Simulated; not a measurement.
# Fe2Ni4S8, revPBE +U: a self-consistent calculation at fixed positions

Program: an electronic-structure code (development build), plane waves with its own PAW datasets. The cell is a slab in vacuum. It was generated, and needn't be a real material.

## Input

Lengths are in Å, energies in eV and positions fractional. Keys for the starting density, mixing and convergence are left out.

```yaml
crystal:
  lattice:
    - [6.812371, 0.0, 0.0]
    - [-3.358503, 5.880703, 0.0]
    - [0.0, 0.0, 14.435607]
  atoms:
    - { symbol: Fe, position: [0.29056, 0.210015, 0.197727], spin: 4.0 }
    - { symbol: Fe, position: [0.963801, 0.552539, 0.107152], spin: 4.0 }
    - { symbol: Ni, position: [0.772678, 0.213715, 0.341156], spin: 2.0 }
    - { symbol: Ni, position: [0.62893, 0.878334, 0.152538], spin: 2.0 }
    - { symbol: Ni, position: [0.784926, 0.725796, 0.337053], spin: 2.0 }
    - { symbol: Ni, position: [0.282527, 0.722923, 0.340081], spin: 2.0 }
    - { symbol: S, position: [0.457179, 0.58635, 0.247401] }
    - { symbol: S, position: [0.937592, 0.538901, 0.259055] }
    - { symbol: S, position: [0.464558, 0.028609, 0.247359] }
    - { symbol: S, position: [0.314935, 0.711624, 0.051568] }
    - { symbol: S, position: [0.289185, 0.201018, 0.038351] }
    - { symbol: S, position: [0.790863, 0.190196, 0.05348] }
    - { symbol: S, position: [0.935413, 0.04058, 0.246857] }
    - { symbol: S, position: [0.799766, 0.740535, 0.053104] }
kpoints:
  mp_grid: { grid: [3, 3, 1], shift: [0.5, 0.0, 0.0] }
magnetization:
  spin_polarized: true
scf:
  occupations: { method: fermi_dirac, width: 0.0242 }
hamiltonian:
  pseudopotentials: { kind: paw }
  xc: revpbe
  hubbard:
    projectors: all-electron-ortho-atomic
    sites:
      - { species: Fe, l: d, u_eff: 2.65 }
      - { species: Ni, l: d, u_eff: 6.1 }
basis:
  ecutwfc: 420
```

## Result

- Free energy: -39563.5432 eV per cell, -2825.9674 eV per atom (its zero depends on the PAW datasets)
- Energy extrapolated to zero smearing: -39563.5395 eV per cell
- Valence electrons: 152
- k-points at the start of the run: 5
- Spin: collinear
- Total spin moment of the cell: about 2.2 μB

Electrons near each atom are the smooth valence density's integral over a sphere (radii in Å: Fe 1.40, Ni 1.38, S 1.32). The spheres may overlap, only waves up to 11 Å⁻¹ are summed, and the values aren't ionic charges. The spin moments are the program's own, from other spheres that don't overlap.

| Atom | Electrons | Spin moment, μB |
|---|---|---|
| Fe 1 | 15.59 | 3.35 |
| Fe 2 | 15.73 | 3.19 |
| Ni 3 | 17.39 | -1.01 |
| Ni 4 | 18.01 | -1.08 |
| Ni 5 | 17.41 | -1.06 |
| Ni 6 | 17.43 | -0.98 |
| S 7 | 5.52 | 0.01 |
| S 8 | 5.47 | -0.12 |
| S 9 | 5.54 | -0.02 |
| S 10 | 5.15 | -0.14 |
| S 11 | 4.97 | 0.13 |
| S 12 | 5.15 | -0.15 |
| S 13 | 5.51 | -0.02 |
| S 14 | 5.19 | -0.17 |

Long-wave Fourier components of the smooth valence density, as its integral over the cell times exp(-iG·r), in electrons:

| h k l | d, Å | Re | Im |
|---|---|---|---|
| 0 0 1 | 14.436 | 21.5 | -114 |
| 0 0 2 | 7.218 | -40.3 | -5.49 |
| 1 0 0 | 5.916 | 0.63 | 19.1 |
| 0 1 0 | 5.881 | 2.80 | 20.7 |
| 1 -1 0 | 5.874 | -15.2 | 11.2 |
| 1 0 1 | 5.474 | 15.4 | -1.38 |
| 1 0 -1 | 5.474 | -13.1 | -5.97 |
| 0 1 1 | 5.446 | 15.3 | -6.83 |
| 0 1 -1 | 5.446 | -14.9 | 1.83 |
| 1 -1 1 | 5.441 | 13.7 | 8.99 |
| 1 -1 -1 | 5.441 | -5.24 | -10.1 |
| 0 0 3 | 4.812 | 25.3 | -10.3 |
| 1 0 2 | 4.575 | 0.60 | 0.74 |
| 1 0 -2 | 4.575 | 15.7 | -3.50 |

This state isn't known to be the ground state.
